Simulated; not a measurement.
# Bi2, PBEsol: a self-consistent calculation at fixed positions

Program: an electronic-structure code (development build), plane waves with its own PAW datasets. The cell is a known structure type with other elements put in, then strained and with its atoms displaced. It was generated, and needn't be a real material.

## Input

Lengths are in Å, energies in eV and positions fractional. Keys for the starting density, mixing and convergence are left out.

```yaml
crystal:
  lattice:
    - [0.028753, 3.526198, 3.374363]
    - [3.493081, -0.021092, 3.424208]
    - [3.511222, 3.594184, -0.039232]
  atoms:
    - { symbol: Bi, position: [0.976077, 0.999018, 0.009477] }
    - { symbol: Bi, position: [0.266829, 0.248256, 0.239962] }
kpoints:
  mp_grid: { grid: [5, 5, 5], shift: [0.5, 0.5, 0.5] }
magnetization:
  spin_polarized: false
scf:
  occupations: { method: fermi_dirac }
  lower_state_search: "off"
hamiltonian:
  pseudopotentials: { kind: paw }
  xc: pbesol
basis:
  ecutwfc: 420
```

## Result

- Free energy: -24483.2684 eV per cell, -12241.6342 eV per atom (its zero depends on the PAW datasets)
- Energy extrapolated to zero smearing: -24483.2495 eV per cell
- Valence electrons: 30
- k-points at the start of the run: 63
- Spin: not polarised

Electrons near each atom are the smooth valence density's integral over a sphere (radii in Å: Bi 1.40). The spheres may overlap, only waves up to 11 Å⁻¹ are summed, and the values aren't ionic charges.

| Atom | Electrons |
|---|---|
| Bi 1 | 12.88 |
| Bi 2 | 12.88 |

Long-wave Fourier components of the smooth valence density, as its integral over the cell times exp(-iG·r), in electrons:

| h k l | d, Å | Re | Im |
|---|---|---|---|
| 0 0 1 | 4.078 | 10.9 | -10.9 |
| 0 1 0 | 4.051 | 10.4 | -10.2 |
| 1 1 1 | 4.018 | 10.4 | 11.1 |
| 1 0 0 | 3.975 | 8.93 | -8.54 |
| 1 0 1 | 3.570 | -0.03 | 1.23 |
| 0 1 1 | 3.487 | 0.01 | -1.15 |
| 1 1 0 | 3.418 | -0.07 | 2.22 |
| 1 1 2 | 2.511 | 12.7 | 0.44 |
| 0 1 -1 | 2.501 | 12.6 | 0.09 |
| 1 -1 0 | 2.478 | 12.3 | 0.17 |
| 1 2 1 | 2.445 | 12.2 | 0.50 |
| 2 1 1 | 2.438 | 11.9 | 0.65 |
| 1 0 -1 | 2.437 | 11.9 | 0.24 |
| 1 0 2 | 2.162 | 4.90 | 5.16 |

This state isn't known to be the ground state.
